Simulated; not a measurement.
# Te2Sb2I2, r2SCAN: a self-consistent calculation at fixed positions

Program: an electronic-structure code (development build), plane waves with its own PAW datasets. The cell is a crystal's, with a point defect. It was generated, and needn't be a real material.

## Input

Lengths are in Å, energies in eV and positions fractional. Keys for the starting density, mixing and convergence are left out.

```yaml
crystal:
  lattice:
    - [7.858623, -0.135443, 0.117479]
    - [0.379002, 5.986663, 4.052811]
    - [-1.143895, -1.002549, 4.032717]
  atoms:
    - { symbol: Te, position: [0.764047, 0.507484, 0.637901] }
    - { symbol: Sb, position: [0.254298, 0.478626, 0.399866] }
    - { symbol: Sb, position: [0.099487, 0.241466, 0.910878] }
    - { symbol: Te, position: [0.895561, 0.737371, 0.082773] }
    - { symbol: I, position: [0.631431, 0.199352, 0.217419] }
    - { symbol: I, position: [0.349905, 0.815865, 0.772819] }
kpoints:
  mp_grid: { grid: [3, 3, 5], shift: [0.0, 0.0, 0.0] }
magnetization:
  spin_polarized: false
scf:
  occupations: { method: fermi_dirac }
  lower_state_search: "off"
hamiltonian:
  pseudopotentials: { kind: paw }
  xc: r2scan
basis:
  ecutwfc: 500
```

## Result

- Free energy: -42044.1234 eV per cell, -7007.3539 eV per atom (its zero depends on the PAW datasets)
- Energy extrapolated to zero smearing: -42044.1025 eV per cell
- Valence electrons: 96
- k-points at the start of the run: 23
- Spin: not polarised

Electrons near each atom are the smooth valence density's integral over a sphere (radii in Å: Te 1.40, Sb 1.40, I 1.40). The spheres may overlap, only waves up to 11 Å⁻¹ are summed, and the values aren't ionic charges.

| Atom | Electrons |
|---|---|
| Te 1 | 13.91 |
| Sb 2 | 12.87 |
| Sb 3 | 12.95 |
| Te 4 | 13.96 |
| I 5 | 15.02 |
| I 6 | 15.04 |

Long-wave Fourier components of the smooth valence density, as its integral over the cell times exp(-iG·r), in electrons:

| h k l | d, Å | Re | Im |
|---|---|---|---|
| 1 0 0 | 7.546 | 3.67 | 0.52 |
| 0 1 0 | 6.801 | -16.6 | -0.75 |
| 1 1 0 | 5.433 | -4.48 | -1.30 |
| 1 -1 0 | 4.741 | -10.0 | -4.82 |
| 0 1 1 | 4.049 | 4.49 | 0.35 |
| 1 0 -1 | 3.962 | 1.36 | 0.40 |
| 0 0 1 | 3.927 | 7.24 | 2.51 |
| 1 -1 -1 | 3.917 | 7.89 | -1.16 |
| 2 0 0 | 3.773 | -19.7 | 2.69 |
| 2 1 0 | 3.508 | -22.1 | -4.86 |
| 0 2 0 | 3.400 | -16.7 | 0.58 |
| 1 1 1 | 3.298 | 33.1 | -0.32 |
| 1 2 0 | 3.271 | 10.6 | -2.76 |
| 2 0 -1 | 3.199 | 29.8 | 2.64 |

This state isn't known to be the ground state.
